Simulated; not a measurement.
# Ge2Li2Be2, r2SCAN: a self-consistent calculation at fixed positions

Program: an electronic-structure code (development build), plane waves with its own PAW datasets. The cell is a known structure type with other elements put in, at an estimated volume. It was generated, and needn't be a real material.

## Input

Lengths are in Å, energies in eV and positions fractional. Keys for the starting density, mixing and convergence are left out.

```yaml
crystal:
  lattice:
    - [3.692711, 0.0, 0.0]
    - [0.0, 3.692711, 0.0]
    - [0.0, 0.0, 6.125625]
  atoms:
    - { symbol: Ge, position: [0.0, 0.5, 0.7783] }
    - { symbol: Ge, position: [0.5, 0.0, 0.2217] }
    - { symbol: Li, position: [0.0, 0.5, 0.353] }
    - { symbol: Li, position: [0.5, 0.0, 0.647] }
    - { symbol: Be, position: [0.0, 0.0, 0.0] }
    - { symbol: Be, position: [0.5, 0.5, 0.0] }
kpoints:
  mp_grid: { grid: [5, 5, 3], shift: [0.5, 0.5, 0.5] }
magnetization:
  spin_polarized: false
scf:
  occupations: { method: cold, width: 0.0161 }
  lower_state_search: "off"
hamiltonian:
  pseudopotentials: { kind: paw }
  xc: r2scan
basis:
  ecutwfc: 500
```

## Result

- Free energy: -9203.2883 eV per cell, -1533.8814 eV per atom (its zero depends on the PAW datasets)
- Energy extrapolated to zero smearing: -9203.2881 eV per cell
- Valence electrons: 38
- k-points at the start of the run: 12
- Spin: not polarised

Electrons near each atom are the smooth valence density's integral over a sphere (radii in Å: Ge 1.40, Li 1.40, Be 1.31). The spheres may overlap, only waves up to 11 Å⁻¹ are summed, and the values aren't ionic charges.

| Atom | Electrons |
|---|---|
| Ge 1 | 13.23 |
| Ge 2 | 13.23 |
| Li 3 | 2.74 |
| Li 4 | 2.74 |
| Be 5 | 2.09 |
| Be 6 | 2.09 |

Long-wave Fourier components of the smooth valence density, as its integral over the cell times exp(-iG·r), in electrons:

| h k l | d, Å | Re | Im |
|---|---|---|---|
| 0 0 1 | 6.126 | 4.39 | 0.00 |
| 0 1 1 | 3.163 | 0.00 | -16.7 |
| 0 1 -1 | 3.163 | 0.00 | 16.7 |
| 1 0 1 | 3.163 | 0.00 | 16.7 |
| 1 0 -1 | 3.163 | 0.00 | -16.7 |
| 0 0 2 | 3.063 | -18.2 | 0.00 |
| 1 1 0 | 2.611 | -20.5 | 0.00 |
| 1 -1 0 | 2.611 | -20.5 | 0.00 |
| 1 1 1 | 2.402 | -0.48 | 0.00 |
| 1 1 -1 | 2.402 | -0.48 | 0.00 |
| 1 -1 1 | 2.402 | -0.48 | 0.00 |
| 1 -1 -1 | 2.402 | -0.48 | 0.00 |
| 0 1 2 | 2.357 | 0.00 | -8.82 |
| 0 1 -2 | 2.357 | 0.00 | 8.82 |

This state isn't known to be the ground state.
